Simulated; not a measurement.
# Cs2MoCl6, PBE: a self-consistent calculation at fixed positions

Program: an electronic-structure code (development build), plane waves with its own PAW datasets. The cell is strained, with displaced atoms. It was generated, and needn't be a real material.

## Input

Lengths are in Å, energies in eV and positions fractional. Keys for the starting density, mixing and convergence are left out.

```yaml
crystal:
  lattice:
    - [-0.044455, 5.216337, 4.910532]
    - [5.304425, -0.105393, 4.97147]
    - [5.096752, 5.069602, 0.102281]
  atoms:
    - { symbol: Cs, position: [0.239383, 0.260405, 0.26342] }
    - { symbol: Cs, position: [0.749628, 0.743825, 0.749945] }
    - { symbol: Mo, position: [0.000958, 0.004801, 0.012762] }
    - { symbol: Cl, position: [0.228557, 0.763118, 0.239859] }
    - { symbol: Cl, position: [0.238665, 0.774019, 0.759925] }
    - { symbol: Cl, position: [0.768555, 0.222304, 0.777952] }
    - { symbol: Cl, position: [0.770879, 0.232511, 0.225145] }
    - { symbol: Cl, position: [0.246076, 0.241053, 0.763837] }
    - { symbol: Cl, position: [0.759858, 0.750433, 0.242318] }
kpoints:
  mp_grid: { grid: [3, 3, 3], shift: [0.5, 0.0, 0.5] }
magnetization:
  spin_polarized: false
scf:
  occupations: { method: fermi_dirac }
  lower_state_search: "off"
hamiltonian:
  pseudopotentials: { kind: paw }
  xc: pbe
basis:
  ecutwfc: 420
```

## Result

- Free energy: -22787.1810 eV per cell, -2531.9090 eV per atom (its zero depends on the PAW datasets)
- Energy extrapolated to zero smearing: -22787.0117 eV per cell
- Valence electrons: 74
- k-points at the start of the run: 14
- Spin: not polarised

Electrons near each atom are the smooth valence density's integral over a sphere (radii in Å: Cs 1.40, Mo 1.40, Cl 1.28). The spheres may overlap, only waves up to 11 Å⁻¹ are summed, and the values aren't ionic charges.

| Atom | Electrons |
|---|---|
| Cs 1 | 6.69 |
| Cs 2 | 6.69 |
| Mo 3 | 12.57 |
| Cl 4 | 6.24 |
| Cl 5 | 6.21 |
| Cl 6 | 6.23 |
| Cl 7 | 6.27 |
| Cl 8 | 6.24 |
| Cl 9 | 6.22 |

Long-wave Fourier components of the smooth valence density, as the integral over the cell of the density times exp(-iG·r), in electrons:

| h k l | d, Å | Re | Im |
|---|---|---|---|
| 0 1 0 | 6.022 | 14.4 | -0.23 |
| 1 0 0 | 5.925 | 15.2 | -0.10 |
| 1 1 1 | 5.872 | 15.3 | -1.24 |
| 0 0 1 | 5.712 | 14.3 | -0.86 |
| 0 1 1 | 5.216 | 10.6 | -0.88 |
| 1 0 1 | 5.191 | 10.6 | -0.59 |
| 1 1 0 | 4.888 | 10.2 | -0.68 |
| 1 -1 0 | 3.772 | 9.22 | 0.64 |
| 1 2 1 | 3.626 | 8.53 | -1.15 |
| 1 1 2 | 3.593 | 8.54 | -2.41 |
| 2 1 1 | 3.575 | 8.43 | -1.08 |
| 0 1 -1 | 3.542 | 8.47 | -1.15 |
| 1 0 -1 | 3.510 | 8.23 | 2.44 |
| 0 2 1 | 3.194 | 7.14 | -1.21 |

This state isn't known to be the ground state.
